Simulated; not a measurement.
# AgI, r2SCAN: a self-consistent calculation at fixed positions

Program: an electronic-structure code (development build), plane waves with its own PAW datasets. The cell matches entry 1509385 of the Crystallography Open Database, at 1.010 times its volume per atom.

## Input

Lengths are in Å, energies in eV and positions fractional. Keys for the starting density, mixing and convergence are left out.

```yaml
crystal:
  lattice:
    - [4.323625, 0.0, 0.0]
    - [0.0, 4.323625, 0.0]
    - [0.0, 0.0, 4.323625]
  atoms:
    - { symbol: Ag, position: [0.0, 0.0, 0.0] }
    - { symbol: I, position: [0.5, 0.5, 0.5] }
kpoints:
  mp_grid: { grid: [4, 4, 4], shift: [0.0, 0.0, 0.0] }
magnetization:
  spin_polarized: false
scf:
  occupations: { method: cold, width: 0.2221 }
  lower_state_search: "off"
hamiltonian:
  pseudopotentials: { kind: paw }
  xc: r2scan
basis:
  ecutwfc: 500
```

## Result

- Free energy: -15131.3051 eV per cell, -7565.6526 eV per atom (its zero depends on the PAW datasets)
- Energy extrapolated to zero smearing: -15131.3051 eV per cell
- Valence electrons: 36
- k-points at the start of the run: 10
- Spin: not polarised

Electrons near each atom are the smooth valence density's integral over a sphere (radii in Å: Ag 1.40, I 1.40). The spheres may overlap, only waves up to 11 Å⁻¹ are summed, and the values aren't ionic charges.

| Atom | Electrons |
|---|---|
| Ag 1 | 17.63 |
| I 2 | 15.01 |

Long-wave Fourier components of the smooth valence density, as the integral over the cell of the density times exp(-iG·r), in electrons:

| h k l | d, Å | Re | Im |
|---|---|---|---|
| 0 0 1 | 4.324 | 2.30 | 0.00 |
| 0 1 0 | 4.324 | 2.30 | 0.00 |
| 1 0 0 | 4.324 | 2.30 | 0.00 |
| 0 1 1 | 3.057 | 23.1 | 0.00 |
| 0 1 -1 | 3.057 | 23.1 | 0.00 |
| 1 0 1 | 3.057 | 23.1 | 0.00 |
| 1 0 -1 | 3.057 | 23.1 | 0.00 |
| 1 1 0 | 3.057 | 23.1 | 0.00 |
| 1 -1 0 | 3.057 | 23.1 | 0.00 |
| 1 1 1 | 2.496 | 2.57 | 0.00 |
| 1 1 -1 | 2.496 | 2.57 | 0.00 |
| 1 -1 1 | 2.496 | 2.57 | 0.00 |
| 1 -1 -1 | 2.496 | 2.57 | 0.00 |
| 0 0 2 | 2.162 | 16.5 | 0.00 |

This state isn't known to be the ground state.
